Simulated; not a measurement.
# Na2Au2O4, PBE: a self-consistent calculation at fixed positions

Program: an electronic-structure code (development build), plane waves with its own PAW datasets. The cell is strained, with displaced atoms. It was generated, and needn't be a real material.

## Input

Lengths are in Å, energies in eV and positions fractional. Keys for the starting density, mixing and convergence are left out.

```yaml
crystal:
  lattice:
    - [3.897063, 0.040838, 0.027695]
    - [1.888919, -5.623154, -0.133194]
    - [-0.040416, -0.147003, -5.921561]
  atoms:
    - { symbol: Na, position: [0.356917, 0.3728, 0.758201] }
    - { symbol: Na, position: [0.680864, 0.606274, 0.276091] }
    - { symbol: Au, position: [0.970542, 0.044029, 0.718702] }
    - { symbol: Au, position: [0.987539, 0.979986, 0.238388] }
    - { symbol: O, position: [0.137028, 0.742976, 0.032283] }
    - { symbol: O, position: [0.863177, 0.254661, 0.517993] }
    - { symbol: O, position: [0.887114, 0.204001, 0.020047] }
    - { symbol: O, position: [0.161807, 0.789233, 0.511457] }
kpoints:
  mp_grid: { grid: [5, 3, 3], shift: [0.5, 0.0, 0.5] }
magnetization:
  spin_polarized: false
scf:
  occupations: { method: fermi_dirac }
  lower_state_search: "off"
hamiltonian:
  pseudopotentials: { kind: paw }
  xc: pbe
basis:
  ecutwfc: 420
```

## Result

- Free energy: -31532.4184 eV per cell, -3941.5523 eV per atom (its zero depends on the PAW datasets)
- Energy extrapolated to zero smearing: -31532.4172 eV per cell
- Valence electrons: 80
- k-points at the start of the run: 23
- Spin: not polarised

Electrons near each atom are the smooth valence density's integral over a sphere (radii in Å: Na 1.40, Au 1.40, O 0.95). The spheres may overlap, only waves up to 11 Å⁻¹ are summed, and the values aren't ionic charges.

| Atom | Electrons |
|---|---|
| Na 1 | 8.33 |
| Na 2 | 8.30 |
| Au 3 | 18.92 |
| Au 4 | 18.84 |
| O 5 | 5.62 |
| O 6 | 5.96 |
| O 7 | 5.81 |
| O 8 | 5.71 |

Long-wave Fourier components of the smooth valence density, as its integral over the cell times exp(-iG·r), in electrons:

| h k l | d, Å | Re | Im |
|---|---|---|---|
| 0 0 1 | 5.915 | -2.96 | -1.01 |
| 0 1 0 | 5.637 | 22.4 | -3.02 |
| 0 1 1 | 4.188 | 15.3 | 0.03 |
| 0 1 -1 | 3.982 | -16.7 | 0.26 |
| 1 0 0 | 3.706 | 31.9 | 3.45 |
| 1 1 0 | 3.659 | 39.8 | 0.49 |
| 1 0 -1 | 3.183 | -9.91 | 0.65 |
| 1 1 1 | 3.118 | -11.0 | 4.33 |
| 1 1 -1 | 3.106 | 7.25 | 3.84 |
| 1 0 1 | 3.100 | 9.47 | -3.92 |
| 0 0 2 | 2.958 | -17.6 | -7.79 |
| 0 2 0 | 2.819 | 5.22 | -3.30 |
| 1 -1 0 | 2.733 | 20.9 | 2.85 |
| 1 2 0 | 2.678 | 22.2 | -0.21 |

This state isn't known to be the ground state.
